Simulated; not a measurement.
# In2Sb4Se8Cl2, r2SCAN: a self-consistent calculation at fixed positions

Program: an electronic-structure code (development build), plane waves with its own PAW datasets. The cell is a known structure type with other elements put in, then strained and with its atoms displaced. It was generated, and needn't be a real material.

## Input

Lengths are in Å, energies in eV and positions fractional. Keys for the starting density, mixing and convergence are left out.

```yaml
crystal:
  lattice:
    - [0.033105, 3.941971, 0.031427]
    - [10.148166, -1.887168, 0.033121]
    - [-4.692138, 1.852023, -10.251036]
  atoms:
    - { symbol: In, position: [0.819224, 0.093252, 0.427762] }
    - { symbol: In, position: [0.080934, 0.868992, 0.562309] }
    - { symbol: Sb, position: [0.167761, 0.299717, 0.907265] }
    - { symbol: Sb, position: [0.858929, 0.728934, 0.09088] }
    - { symbol: Sb, position: [0.500559, 0.342161, 0.250093] }
    - { symbol: Sb, position: [0.456073, 0.679686, 0.738839] }
    - { symbol: Se, position: [0.260845, 0.894816, 0.33179] }
    - { symbol: Se, position: [0.773546, 0.098731, 0.675908] }
    - { symbol: Se, position: [0.570781, 0.158707, 0.979122] }
    - { symbol: Se, position: [0.436167, 0.831963, 0.038107] }
    - { symbol: Se, position: [0.13246, 0.508409, 0.149486] }
    - { symbol: Se, position: [0.848515, 0.502053, 0.858574] }
    - { symbol: Se, position: [0.910009, 0.182635, 0.251572] }
    - { symbol: Se, position: [0.086962, 0.841964, 0.776653] }
    - { symbol: Cl, position: [0.348852, 0.322953, 0.529795] }
    - { symbol: Cl, position: [0.626327, 0.662667, 0.470882] }
kpoints:
  mp_grid: { grid: [5, 2, 2], shift: [0.0, 0.0, 0.0] }
magnetization:
  spin_polarized: false
scf:
  occupations: { method: fermi_dirac }
  lower_state_search: "off"
hamiltonian:
  pseudopotentials: { kind: paw }
  xc: r2scan
total_charge: -1
basis:
  ecutwfc: 500
```

## Result

- Free energy: -83207.9132 eV per cell, -5200.4946 eV per atom (its zero depends on the PAW datasets)
- Energy extrapolated to zero smearing: -83207.8617 eV per cell
- Valence electrons: 229
- k-points at the start of the run: 12
- Spin: not polarised

Electrons near each atom are the smooth valence density's integral over a sphere (radii in Å: In 1.40, Sb 1.40, Se 1.40, Cl 1.28). The spheres may overlap, only waves up to 11 Å⁻¹ are summed, and the values aren't ionic charges.

| Atom | Electrons |
|---|---|
| In 1 | 11.39 |
| In 2 | 11.48 |
| Sb 3 | 12.94 |
| Sb 4 | 13.23 |
| Sb 5 | 12.99 |
| Sb 6 | 13.15 |
| Se 7 | 15.09 |
| Se 8 | 15.07 |
| Se 9 | 15.01 |
| Se 10 | 15.29 |
| Se 11 | 15.01 |
| Se 12 | 15.00 |
| Se 13 | 15.26 |
| Se 14 | 15.34 |
| Cl 15 | 6.21 |
| Cl 16 | 6.25 |

Long-wave Fourier components of the smooth valence density, as its integral over the cell times exp(-iG·r), in electrons:

| h k l | d, Å | Re | Im |
|---|---|---|---|
| 0 0 1 | 10.243 | 24.4 | -2.51 |
| 0 1 0 | 9.219 | 16.5 | 4.10 |
| 0 1 -1 | 8.988 | -9.74 | -1.17 |
| 0 1 1 | 5.753 | -43.0 | 1.74 |
| 0 1 -2 | 5.585 | -11.3 | 0.79 |
| 0 0 2 | 5.122 | -13.8 | 2.22 |
| 0 2 -1 | 5.079 | -23.5 | 1.53 |
| 0 2 0 | 4.609 | -26.9 | 5.61 |
| 0 2 -2 | 4.494 | 2.19 | -6.91 |
| 1 0 0 | 3.868 | 11.9 | 0.99 |
| 0 1 2 | 3.842 | 26.9 | 3.80 |
| 1 -1 1 | 3.832 | -16.6 | 0.56 |
| 0 1 -3 | 3.759 | -11.1 | 3.85 |
| 1 -1 0 | 3.732 | -20.2 | 3.31 |

This state isn't known to be the ground state.
